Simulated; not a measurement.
# CoO3Ca, PBE +U: a self-consistent calculation at fixed positions

Program: an electronic-structure code (development build), plane waves with its own PAW datasets. The cell is a known structure type with other elements put in, at an estimated volume. It was generated, and needn't be a real material.

## Input

Lengths are in Å, energies in eV and positions fractional. Keys for the starting density, mixing and convergence are left out.

```yaml
crystal:
  lattice:
    - [3.81582828, 0.0, 0.0]
    - [0.0, 3.81582828, 0.0]
    - [0.0, 0.0, 3.81582828]
  atoms:
    - { symbol: Co, position: [0.0, 0.0, 0.0], spin: 5.0 }
    - { symbol: O, position: [0.5, 0.0, 0.0] }
    - { symbol: O, position: [0.0, 0.5, 0.0] }
    - { symbol: O, position: [0.0, 0.0, 0.5] }
    - { symbol: Ca, position: [0.5, 0.5, 0.5] }
kpoints:
  mp_grid: { grid: [5, 5, 5], shift: [0.0, 0.0, 0.0] }
magnetization:
  spin_polarized: true
scf:
  occupations: { method: fermi_dirac, width: 0.0541 }
hamiltonian:
  pseudopotentials: { kind: paw }
  xc: pbe
  hubbard:
    projectors: all-electron-ortho-atomic
    sites: [{ species: Co, l: d, u_eff: 6.32 }]
basis:
  ecutwfc: 420
```

## Result

- Free energy: -8642.5859 eV per cell, -1728.5172 eV per atom (its zero depends on the PAW datasets)
- Energy extrapolated to zero smearing: -8642.5793 eV per cell
- Valence electrons: 45
- k-points at the start of the run: 63 (the crystal's symmetry wasn't imposed)
- Spin: collinear
- Total spin moment of the cell: about 1.0 μB

Electrons near each atom are the smooth valence density's integral over a sphere (radii in Å: Co 1.39, O 0.95, Ca 1.40). The spheres may overlap, only waves up to 11 Å⁻¹ are summed, and the values aren't ionic charges. The spin moments are the program's own, from other spheres that don't overlap.

| Atom | Electrons | Spin moment, μB |
|---|---|---|
| Co 1 | 17.68 | 1.96 |
| O 2 | 5.62 | -0.35 |
| O 3 | 5.62 | -0.35 |
| O 4 | 5.62 | -0.35 |
| Ca 5 | 8.38 | 0.01 |

Eigenvalues of the Hubbard occupation matrices (spin up; spin down):

- Co 1 3d: 0.81 0.81 1.00 1.00 1.00; 0.09 0.21 0.21 1.00 1.00

Long-wave Fourier components of the smooth valence density, as the integral over the cell of the density times exp(-iG·r), in electrons:

| h k l | d, Å | Re | Im |
|---|---|---|---|
| 0 0 1 | 3.816 | 12.0 | 0.00 |
| 0 1 0 | 3.816 | 12.0 | 0.00 |
| 1 0 0 | 3.816 | 12.0 | 0.00 |
| 0 1 1 | 2.698 | 12.6 | 0.00 |
| 0 1 -1 | 2.698 | 12.6 | 0.00 |
| 1 0 1 | 2.698 | 12.6 | 0.00 |
| 1 0 -1 | 2.698 | 12.6 | 0.00 |
| 1 1 0 | 2.698 | 12.6 | 0.00 |
| 1 -1 0 | 2.698 | 12.6 | 0.00 |
| 1 1 1 | 2.203 | -4.00 | 0.00 |
| 1 1 -1 | 2.203 | -3.94 | 0.00 |
| 1 -1 1 | 2.203 | -4.00 | 0.00 |
| 1 -1 -1 | 2.203 | -4.00 | 0.00 |
| 0 0 2 | 1.908 | 20.8 | 0.00 |

This state isn't known to be the ground state.
